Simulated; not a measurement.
# Cu2Al2S4, PBE +U: a self-consistent calculation at fixed positions

Program: an electronic-structure code (development build), plane waves with its own PAW datasets. The cell matches entry 9009930 of the Crystallography Open Database, at 1.044 times its volume per atom.

## Input

Lengths are in Å, energies in eV and positions fractional. Keys for the starting density, mixing and convergence are left out.

```yaml
crystal:
  lattice:
    - [-2.70549105, 2.70549105, 5.29776297]
    - [2.70549105, -2.70549105, 5.29776297]
    - [2.70549105, 2.70549105, -5.29776297]
  atoms:
    - { symbol: Cu, position: [0.0, 0.0, 0.0], spin: 1, spin_axis: [-0.91559, 0.39936, -0.04692] }
    - { symbol: Cu, position: [0.75, 0.25, 0.5], spin: 1, spin_axis: [-0.7438, 0.51433, 0.42688] }
    - { symbol: Al, position: [0.5, 0.5, 0.0] }
    - { symbol: Al, position: [0.25, 0.75, 0.5] }
    - { symbol: S, position: [0.375, 0.393, 0.518] }
    - { symbol: S, position: [0.607, 0.125, 0.982] }
    - { symbol: S, position: [0.875, 0.857, 0.482] }
    - { symbol: S, position: [0.143, 0.625, 0.018] }
kpoints:
  mp_grid: { grid: [4, 4, 5], shift: [0.0, 0.0, 0.0] }
magnetization:
  noncollinear: true
  spin_orbit: false
scf:
  occupations: { method: cold, width: 0.1642 }
hamiltonian:
  pseudopotentials: { kind: paw }
  xc: pbe
  hubbard:
    projectors: all-electron-ortho-atomic
    sites: [{ species: Cu, l: d, u_eff: 2.88 }]
basis:
  ecutwfc: 420
```

## Result

- Free energy: -17939.6500 eV per cell, -2242.4562 eV per atom (its zero depends on the PAW datasets)
- Energy extrapolated to zero smearing: -17939.6500 eV per cell
- Valence electrons: 68
- k-points at the start of the run: 80
- Spin: spinor wavefunctions, with every site's spin moment under 0.01 μB

Electrons near each atom are the smooth valence density's integral over a sphere (radii in Å: Cu 1.40, Al 1.40, S 1.32). The spheres may overlap, only waves up to 11 Å⁻¹ are summed, and the values aren't ionic charges.

| Atom | Electrons |
|---|---|
| Cu 1 | 18.59 |
| Cu 2 | 18.59 |
| Al 3 | 2.46 |
| Al 4 | 2.46 |
| S 5 | 5.51 |
| S 6 | 5.51 |
| S 7 | 5.51 |
| S 8 | 5.51 |

Eigenvalues of the Hubbard occupation matrices (spin and orbital together):

- Cu 1 3d: 0.98 0.98 0.98 0.98 0.98 0.98 0.99 0.99 0.99 0.99
- Cu 2 3d: 0.98 0.98 0.98 0.98 0.98 0.98 0.99 0.99 0.99 0.99

Long-wave Fourier components of the smooth valence density, as its integral over the cell times exp(-iG·r), in electrons:

| h k l | d, Å | Re | Im |
|---|---|---|---|
| 0 1 0 | 4.819 | 14.8 | -14.8 |
| 0 1 -1 | 4.819 | 14.8 | 14.8 |
| 1 0 0 | 4.819 | 14.8 | 14.8 |
| 1 0 -1 | 4.819 | 14.8 | -14.8 |
| 0 2 -1 | 3.102 | 30.6 | -11.2 |
| 1 1 0 | 3.102 | 30.6 | 11.2 |
| 1 1 -2 | 3.102 | 30.6 | 11.2 |
| 2 0 -1 | 3.102 | 30.6 | -11.2 |
| 1 2 -2 | 2.958 | 14.6 | -14.6 |
| 1 2 -1 | 2.958 | 14.6 | 14.6 |
| 2 1 -2 | 2.958 | 14.6 | 14.6 |
| 2 1 -1 | 2.958 | 14.6 | -14.6 |
| 1 -1 -1 | 2.705 | 19.8 | 0.00 |
| 1 -1 1 | 2.705 | 19.8 | 0.00 |

This state isn't known to be the ground state.
